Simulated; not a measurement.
# GaRh, r2SCANh: a self-consistent calculation at fixed positions

Program: an electronic-structure code (development build), plane waves with its own PAW datasets. The cell is strained, with displaced atoms. It was generated, and needn't be a real material.

## Input

Lengths are in Å, energies in eV and positions fractional. Keys for the starting density, mixing and convergence are left out.

```yaml
crystal:
  lattice:
    - [3.030442, -0.001081, 0.007641]
    - [-0.001081, 3.034356, 0.023941]
    - [0.007641, 0.023941, 3.007069]
  atoms:
    - { symbol: Ga, position: [0.010575, 0.946182, 0.135418] }
    - { symbol: Rh, position: [0.57018, 0.4322, 0.46026] }
kpoints:
  mp_grid: { grid: [4, 4, 4], shift: [0, 0, 0] }
magnetization:
  spin_polarized: false
scf:
  occupations: { method: fermi_dirac, width: 0.0299 }
hamiltonian:
  pseudopotentials: { kind: paw }
  xc: r2scanh
basis:
  ecutwfc: 500
```

## Result

The hybrid ran on the mesh above. Its free energy and density were then corrected to a 6×6×6 mesh, by adding the change that an r2SCAN run showed between the two meshes.

- Free energy: -10205.1084 eV per cell, -5102.5542 eV per atom (its zero depends on the PAW datasets)
- Valence electrons: 30
- k-points at the start of the run: 36
- Spin: not polarised

Electrons near each atom are the smooth valence density's integral over a sphere (radii in Å: Ga 1.40, Rh 1.40). The spheres may overlap, only waves up to 11 Å⁻¹ are summed, and the values aren't ionic charges.

| Atom | Electrons |
|---|---|
| Ga 1 | 12.71 |
| Rh 2 | 16.65 |

Long-wave Fourier components of the smooth valence density, as the integral over the cell of the density times exp(-iG·r), in electrons:

| h k l | d, Å | Re | Im |
|---|---|---|---|
| 0 1 0 | 3.034 | -1.30 | -1.48 |
| 1 0 0 | 3.030 | -0.72 | 4.08 |
| 0 0 1 | 3.007 | -4.46 | -9.62 |
| 0 1 1 | 2.153 | 12.1 | 1.03 |
| 1 -1 0 | 2.145 | 11.5 | -8.49 |
| 1 1 0 | 2.143 | 14.4 | 1.85 |
| 1 0 1 | 2.140 | 11.7 | -7.20 |
| 1 0 -1 | 2.129 | 10.7 | 0.48 |
| 0 1 -1 | 2.119 | 9.82 | 7.99 |
| 1 1 1 | 1.758 | 0.02 | -4.68 |
| 1 -1 -1 | 1.752 | 3.29 | 7.49 |
| 1 -1 1 | 1.740 | -2.37 | -2.86 |
| 1 1 -1 | 1.733 | -2.36 | 6.93 |
| 0 2 0 | 1.517 | 6.79 | 6.32 |

This state isn't known to be the ground state.
